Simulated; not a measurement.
# BaSnAg2Se4, r2SCAN: a self-consistent calculation at fixed positions

Program: an electronic-structure code (development build), plane waves with its own PAW datasets. The cell is disordered. It was generated, and needn't be a real material.

## Input

Lengths are in Å, energies in eV and positions fractional. Keys for the starting density, mixing and convergence are left out.

```yaml
crystal:
  lattice:
    - [6.424509, -0.587082, 0.019]
    - [-1.119036, 5.680523, -0.206291]
    - [-0.59536, -0.160803, 7.017585]
  atoms:
    - { symbol: Ba, position: [0.939224, 0.40496, 0.043281] }
    - { symbol: Sn, position: [0.389803, 0.983141, 0.260574] }
    - { symbol: Ag, position: [0.580757, 0.561937, 0.360171] }
    - { symbol: Ag, position: [0.849026, 0.14483, 0.503984] }
    - { symbol: Se, position: [0.4463, 0.214742, 0.654961] }
    - { symbol: Se, position: [0.626771, 0.713226, 0.78273] }
    - { symbol: Se, position: [0.055161, 0.73467, 0.511562] }
    - { symbol: Se, position: [0.145764, 0.962271, 0.884202] }
kpoints:
  mp_grid: { grid: [3, 3, 3], shift: [0.5, 0.0, 0.5] }
magnetization:
  spin_polarized: false
scf:
  occupations: { method: cold, width: 0.0178 }
  lower_state_search: "off"
hamiltonian:
  pseudopotentials: { kind: paw }
  xc: r2scan
basis:
  ecutwfc: 500
```

## Result

- Free energy: -49124.2512 eV per cell, -6140.5314 eV per atom (its zero depends on the PAW datasets)
- Energy extrapolated to zero smearing: -49124.2512 eV per cell
- Valence electrons: 126
- k-points at the start of the run: 14
- Spin: not polarised

Electrons near each atom are the smooth valence density's integral over a sphere (radii in Å: Ba 1.40, Sn 1.40, Ag 1.40, Se 1.40). The spheres may overlap, only waves up to 11 Å⁻¹ are summed, and the values aren't ionic charges.

| Atom | Electrons |
|---|---|
| Ba 1 | 7.29 |
| Sn 2 | 12.03 |
| Ag 3 | 17.85 |
| Ag 4 | 17.81 |
| Se 5 | 14.74 |
| Se 6 | 14.74 |
| Se 7 | 14.80 |
| Se 8 | 14.84 |

Long-wave Fourier components of the smooth valence density, as the integral over the cell of the density times exp(-iG·r), in electrons:

| h k l | d, Å | Re | Im |
|---|---|---|---|
| 0 0 1 | 7.007 | -30.9 | 10.2 |
| 1 0 0 | 6.162 | -8.83 | 6.42 |
| 0 1 0 | 5.546 | 12.8 | 8.17 |
| 1 -1 0 | 4.874 | 9.23 | -22.5 |
| 1 0 -1 | 4.861 | 3.32 | -18.7 |
| 0 1 -1 | 4.497 | 2.96 | -5.54 |
| 1 0 1 | 4.424 | 4.92 | -9.69 |
| 0 1 1 | 4.214 | 3.31 | 14.3 |
| 1 -1 -1 | 4.032 | -4.24 | -13.6 |
| 1 -1 1 | 3.971 | 6.86 | 12.3 |
| 1 1 0 | 3.637 | 13.5 | -16.9 |
| 0 0 2 | 3.503 | 3.95 | 16.0 |
| 1 1 -1 | 3.369 | -4.82 | -16.7 |
| 1 0 -2 | 3.178 | 44.4 | 7.40 |

This state isn't known to be the ground state.
